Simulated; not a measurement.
# Cs2GeBr6, HSE06: a self-consistent calculation at fixed positions

Program: an electronic-structure code (development build), plane waves with its own PAW datasets. The cell is a known structure type with other elements put in, then strained and with its atoms displaced. It was generated, and needn't be a real material.

## Input

Lengths are in Å, energies in eV and positions fractional. Keys for the starting density, mixing and convergence are left out.

```yaml
crystal:
  lattice:
    - [0.070101, 5.266355, 5.253016]
    - [5.236441, 0.110046, 5.213071]
    - [5.2869, 5.276869, 0.059587]
  atoms:
    - { symbol: Cs, position: [0.252363, 0.244874, 0.261389] }
    - { symbol: Cs, position: [0.723602, 0.765768, 0.758149] }
    - { symbol: Ge, position: [0.992552, 0.987927, 0.019467] }
    - { symbol: Br, position: [0.75596, 0.243669, 0.233273] }
    - { symbol: Br, position: [0.223478, 0.768771, 0.234772] }
    - { symbol: Br, position: [0.247108, 0.777251, 0.74874] }
    - { symbol: Br, position: [0.771625, 0.247668, 0.775823] }
    - { symbol: Br, position: [0.216544, 0.237464, 0.773175] }
    - { symbol: Br, position: [0.800691, 0.755567, 0.22689] }
kpoints:
  mp_grid: { grid: [2, 2, 2], shift: [0, 0, 0] }
magnetization:
  spin_polarized: false
scf:
  occupations: { method: fermi_dirac }
hamiltonian:
  pseudopotentials: { kind: paw }
  xc: hse06
basis:
  ecutwfc: 420
```

## Result

The hybrid ran on the mesh above. Its free energy and density were then corrected to a 3×3×3 mesh, by adding the change that a PBE run showed between the two meshes.

- Free energy: -32367.2651 eV per cell, -3596.3628 eV per atom (its zero depends on the PAW datasets)
- Valence electrons: 74
- k-points at the start of the run: 8
- Spin: not polarised

Electrons near each atom are the smooth valence density's integral over a sphere (radii in Å: Cs 1.40, Ge 1.40, Br 1.40). The spheres may overlap, only waves up to 11 Å⁻¹ are summed, and the values aren't ionic charges.

| Atom | Electrons |
|---|---|
| Cs 1 | 6.70 |
| Cs 2 | 6.70 |
| Ge 3 | 13.28 |
| Br 4 | 6.15 |
| Br 5 | 6.18 |
| Br 6 | 6.14 |
| Br 7 | 6.16 |
| Br 8 | 6.15 |
| Br 9 | 6.25 |

Long-wave Fourier components of the smooth valence density, as its integral over the cell times exp(-iG·r), in electrons:

| h k l | d, Å | Re | Im |
|---|---|---|---|
| 1 1 1 | 6.114 | 18.7 | -0.30 |
| 0 0 1 | 6.022 | 15.8 | -1.36 |
| 1 0 0 | 6.006 | 16.1 | 0.27 |
| 0 1 0 | 5.945 | 15.7 | 0.69 |
| 0 1 1 | 5.226 | 10.4 | 0.00 |
| 1 0 1 | 5.215 | 10.7 | -0.96 |
| 1 1 0 | 5.202 | 10.8 | 0.12 |
| 1 1 2 | 3.735 | 11.6 | -1.78 |
| 2 1 1 | 3.719 | 12.3 | 1.76 |
| 1 2 1 | 3.693 | 11.3 | 0.17 |
| 1 0 -1 | 3.680 | 11.4 | 4.21 |
| 1 -1 0 | 3.649 | 10.8 | -0.91 |
| 0 1 -1 | 3.648 | 10.9 | 1.35 |
| 2 1 2 | 3.182 | 8.58 | -0.59 |

This state isn't known to be the ground state.
